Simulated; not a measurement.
# HgAs2O6, PBE: a self-consistent calculation at fixed positions

Program: an electronic-structure code (development build), plane waves with its own PAW datasets. The cell is strained, with displaced atoms. It was generated, and needn't be a real material.

## Input

Lengths are in Å, energies in eV and positions fractional. Keys for the starting density, mixing and convergence are left out.

```yaml
crystal:
  lattice:
    - [4.839664, 0.007937, -0.007777]
    - [-2.412958, 4.180113, 0.007671]
    - [-0.007994, 0.004489, 4.954395]
  atoms:
    - { symbol: Hg, position: [0.999724, 0.001505, 0.001814] }
    - { symbol: As, position: [0.337736, 0.67156, 0.497532] }
    - { symbol: As, position: [0.66653, 0.332436, 0.498449] }
    - { symbol: O, position: [0.387166, 0.002861, 0.29025] }
    - { symbol: O, position: [0.002361, 0.386981, 0.295618] }
    - { symbol: O, position: [0.623873, 0.629791, 0.287912] }
    - { symbol: O, position: [0.00181, 0.612667, 0.701381] }
    - { symbol: O, position: [0.616295, 0.997915, 0.699005] }
    - { symbol: O, position: [0.381508, 0.380539, 0.701487] }
kpoints:
  mp_grid: { grid: [4, 4, 4], shift: [0.0, 0.5, 0.0] }
magnetization:
  spin_polarized: false
scf:
  occupations: { method: fermi_dirac }
  lower_state_search: "off"
hamiltonian:
  pseudopotentials: { kind: paw }
  xc: pbe
basis:
  ecutwfc: 420
```

## Result

- Free energy: -26923.9403 eV per cell, -2991.5489 eV per atom (its zero depends on the PAW datasets)
- Energy extrapolated to zero smearing: -26923.9403 eV per cell
- Valence electrons: 86
- k-points at the start of the run: 32
- Spin: not polarised

Electrons near each atom are the smooth valence density's integral over a sphere (radii in Å: Hg 1.40, As 1.40, O 0.95). The spheres may overlap, only waves up to 11 Å⁻¹ are summed, and the values aren't ionic charges.

| Atom | Electrons |
|---|---|
| Hg 1 | 18.40 |
| As 2 | 16.59 |
| As 3 | 16.46 |
| O 4 | 5.82 |
| O 5 | 5.82 |
| O 6 | 5.79 |
| O 7 | 5.82 |
| O 8 | 5.85 |
| O 9 | 5.81 |

Long-wave Fourier components of the smooth valence density, as the integral over the cell of the density times exp(-iG·r), in electrons:

| h k l | d, Å | Re | Im |
|---|---|---|---|
| 0 0 1 | 4.954 | -17.4 | -0.73 |
| 1 0 0 | 4.195 | -1.45 | 0.26 |
| 0 1 0 | 4.184 | -0.73 | 0.20 |
| 1 -1 0 | 4.184 | -1.51 | 0.52 |
| 1 0 -1 | 3.205 | 24.3 | -0.17 |
| 1 -1 -1 | 3.202 | 24.7 | -0.04 |
| 0 1 1 | 3.200 | 24.5 | -0.39 |
| 1 0 1 | 3.199 | 24.8 | -0.08 |
| 0 1 -1 | 3.194 | 23.6 | 0.10 |
| 1 -1 1 | 3.191 | 24.8 | -0.13 |
| 0 0 2 | 2.477 | 8.35 | -0.79 |
| 1 1 0 | 2.420 | 15.7 | -0.38 |
| 2 -1 0 | 2.420 | 16.6 | 0.03 |
| 1 -2 0 | 2.413 | 17.3 | 0.18 |

This state isn't known to be the ground state.
